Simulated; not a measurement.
# Cr2F6, r2SCAN: a self-consistent calculation at fixed positions

Program: an electronic-structure code (development build), plane waves with its own PAW datasets. The cell matches entry 2102659 of the Crystallography Open Database, at 1.008 times its volume per atom.

## Input

Lengths are in Å, energies in eV and positions fractional. Keys for the starting density, mixing and convergence are left out.

```yaml
crystal:
  lattice:
    - [4.638074, 0.0, 0.0]
    - [-2.319037, 4.016693, 0.0]
    - [0.0, -2.677792, 4.398647]
  atoms:
    - { symbol: Cr, position: [0.0, 0.0, 0.0] }
    - { symbol: Cr, position: [0.5, 0.0, 0.5] }
    - { symbol: F, position: [0.909, 0.5, 0.75] }
    - { symbol: F, position: [0.25, 0.159, 0.75] }
    - { symbol: F, position: [0.591, 0.841, 0.75] }
    - { symbol: F, position: [0.091, 0.5, 0.25] }
    - { symbol: F, position: [0.75, 0.841, 0.25] }
    - { symbol: F, position: [0.409, 0.159, 0.25] }
kpoints:
  mp_grid: { grid: [5, 5, 4], shift: [0.0, 0.5, 0.0] }
magnetization:
  spin_polarized: false
scf:
  occupations: { method: cold, width: 0.0266 }
  lower_state_search: "off"
hamiltonian:
  pseudopotentials: { kind: paw }
  xc: r2scan
basis:
  ecutwfc: 500
```

## Result

- Free energy: -11625.8095 eV per cell, -1453.2262 eV per atom (its zero depends on the PAW datasets)
- Energy extrapolated to zero smearing: -11625.8096 eV per cell
- Valence electrons: 70
- k-points at the start of the run: 33
- Spin: not polarised

Electrons near each atom are the smooth valence density's integral over a sphere (radii in Å: Cr 1.40, F 0.96). The spheres may overlap, only waves up to 11 Å⁻¹ are summed, and the values aren't ionic charges.

| Atom | Electrons |
|---|---|
| Cr 1 | 14.58 |
| Cr 2 | 14.58 |
| F 3 | 6.79 |
| F 4 | 6.79 |
| F 5 | 6.79 |
| F 6 | 6.79 |
| F 7 | 6.79 |
| F 8 | 6.79 |

Long-wave Fourier components of the smooth valence density, as its integral over the cell times exp(-iG·r), in electrons:

| h k l | d, Å | Re | Im |
|---|---|---|---|
| 1 0 -1 | 3.431 | 20.8 | 0.00 |
| 1 -1 1 | 3.431 | 20.8 | 0.00 |
| 0 1 0 | 3.431 | 20.8 | 0.00 |
| 0 1 -2 | 2.549 | 15.7 | 0.00 |
| 1 0 1 | 2.549 | 15.7 | 0.00 |
| 1 -1 -1 | 2.549 | 15.7 | 0.00 |
| 2 -1 0 | 2.319 | 1.55 | 0.00 |
| 1 1 -1 | 2.319 | 1.54 | 0.00 |
| 1 -2 1 | 2.319 | 1.54 | 0.00 |
| 0 0 2 | 2.199 | -11.8 | 0.00 |
| 1 1 0 | 2.051 | -21.3 | 0.00 |
| 1 1 -2 | 2.051 | 21.3 | 0.00 |
| 1 -2 0 | 2.051 | 21.3 | 0.00 |
| 1 -2 2 | 2.051 | -21.3 | 0.00 |

This state isn't known to be the ground state.
